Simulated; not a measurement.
# CeHg, r2SCAN: a self-consistent calculation at fixed positions

Program: an electronic-structure code (development build), plane waves with its own PAW datasets. The cell is a known structure type with other elements put in, then strained and with its atoms displaced. It was generated, and needn't be a real material.

## Input

Lengths are in Å, energies in eV and positions fractional. Keys for the starting density, mixing and convergence are left out.

```yaml
crystal:
  lattice:
    - [0.029081, 2.725112, 2.815738]
    - [2.770108, -0.024237, 2.869056]
    - [2.834776, 2.843098, -0.088905]
  atoms:
    - { symbol: Ce, position: [0.972283, 0.007241, 0.012319] }
    - { symbol: Hg, position: [0.490353, 0.474079, 0.484942] }
kpoints:
  mp_grid: { grid: [6, 6, 5], shift: [0.0, 0.5, 0.0] }
magnetization:
  spin_polarized: false
scf:
  occupations: { method: fermi_dirac }
  lower_state_search: standard
hamiltonian:
  pseudopotentials: { kind: paw }
  xc: r2scan
basis:
  ecutwfc: 500
```

## Result

- Free energy: -20416.0872 eV per cell, -10208.0436 eV per atom (its zero depends on the PAW datasets)
- Energy extrapolated to zero smearing: -20415.9919 eV per cell
- Valence electrons: 32
- k-points at the start of the run: 90
- Spin: not polarised

Electrons near each atom are the smooth valence density's integral over a sphere (radii in Å: Ce 1.40, Hg 1.40). The spheres may overlap, only waves up to 11 Å⁻¹ are summed, and the values aren't ionic charges.

| Atom | Electrons |
|---|---|
| Ce 1 | 9.62 |
| Hg 2 | 19.12 |

Long-wave Fourier components of the smooth valence density, as its integral over the cell times exp(-iG·r), in electrons:

| h k l | d, Å | Re | Im |
|---|---|---|---|
| 0 0 1 | 3.363 | -8.14 | -1.73 |
| 0 1 0 | 3.261 | -7.97 | -2.42 |
| 1 1 1 | 3.228 | -7.45 | -3.90 |
| 1 0 0 | 3.181 | -8.15 | 0.09 |
| 1 1 0 | 2.884 | 15.9 | 3.21 |
| 1 0 1 | 2.792 | 15.5 | 2.19 |
| 0 1 1 | 2.787 | 15.2 | 2.51 |
| 0 1 -1 | 2.058 | 9.66 | 0.60 |
| 1 0 -1 | 2.015 | 9.23 | 0.13 |
| 1 1 2 | 2.006 | 8.54 | 3.04 |
| 1 2 1 | 1.993 | 8.20 | 3.52 |
| 2 1 1 | 1.958 | 8.18 | 3.03 |
| 1 -1 0 | 1.941 | 8.49 | -0.46 |
| 1 1 -1 | 1.764 | -5.41 | -0.63 |

This state isn't known to be the ground state.
